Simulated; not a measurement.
# HgSnCu2S4, r2SCAN: a self-consistent calculation at fixed positions

Program: an electronic-structure code (development build), plane waves with its own PAW datasets. The cell matches entry 2312276 of the Crystallography Open Database, at 0.987 times its volume per atom.

## Input

Lengths are in Å, energies in eV and positions fractional. Keys for the starting density, mixing and convergence are left out.

```yaml
crystal:
  lattice:
    - [-2.77804741, 2.77804741, 5.40693122]
    - [2.77804741, -2.77804741, 5.40693122]
    - [2.77804741, 2.77804741, -5.40693122]
  atoms:
    - { symbol: Hg, position: [0.0, 0.0, 0.0] }
    - { symbol: Sn, position: [0.5, 0.5, 0.0] }
    - { symbol: Cu, position: [0.25, 0.75, 0.5] }
    - { symbol: Cu, position: [0.75, 0.25, 0.5] }
    - { symbol: S, position: [0.60342, 0.60342, 0.4804] }
    - { symbol: S, position: [0.39658, 0.87698, 0.0] }
    - { symbol: S, position: [0.12302, 0.12302, 0.5196] }
    - { symbol: S, position: [0.87698, 0.39658, 0.0] }
kpoints:
  mp_grid: { grid: [4, 4, 5], shift: [0.5, 0.5, 0.5] }
magnetization:
  spin_polarized: true
scf:
  occupations: { method: methfessel_paxton, width: 0.1881 }
hamiltonian:
  pseudopotentials: { kind: paw }
  xc: r2scan
basis:
  ecutwfc: 500
```

## Result

- Free energy: -36755.2112 eV per cell, -4594.4014 eV per atom (its zero depends on the PAW datasets)
- Energy extrapolated to zero smearing: -36755.2113 eV per cell
- Valence electrons: 96
- k-points at the start of the run: 26
- Spin: collinear, with every site's spin moment under 0.01 μB

Electrons near each atom are the smooth valence density's integral over a sphere (radii in Å: Hg 1.40, Sn 1.40, Cu 1.40, S 1.32). The spheres may overlap, only waves up to 11 Å⁻¹ are summed, and the values aren't ionic charges.

| Atom | Electrons |
|---|---|
| Hg 1 | 18.61 |
| Sn 2 | 12.36 |
| Cu 3 | 18.73 |
| Cu 4 | 18.73 |
| S 5 | 5.46 |
| S 6 | 5.46 |
| S 7 | 5.46 |
| S 8 | 5.46 |

Long-wave Fourier components of the smooth valence density, as its integral over the cell times exp(-iG·r), in electrons:

| h k l | d, Å | Re | Im |
|---|---|---|---|
| 1 1 -1 | 5.407 | -9.04 | 0.00 |
| 0 1 0 | 4.942 | 4.83 | 0.00 |
| 0 1 -1 | 4.942 | 4.83 | 0.00 |
| 1 0 0 | 4.942 | 4.83 | 0.00 |
| 1 0 -1 | 4.942 | 4.83 | 0.00 |
| 0 0 1 | 3.929 | -7.54 | 0.00 |
| 1 -1 0 | 3.929 | -7.54 | 0.00 |
| 0 2 -1 | 3.178 | 51.4 | 11.4 |
| 1 1 0 | 3.178 | 51.4 | -11.4 |
| 1 1 -2 | 3.178 | 51.4 | -11.4 |
| 2 0 -1 | 3.178 | 51.4 | 11.4 |
| 1 2 -2 | 3.024 | 5.06 | 0.00 |
| 1 2 -1 | 3.024 | 5.06 | 0.00 |
| 2 1 -2 | 3.024 | 5.06 | 0.00 |

This state isn't known to be the ground state.
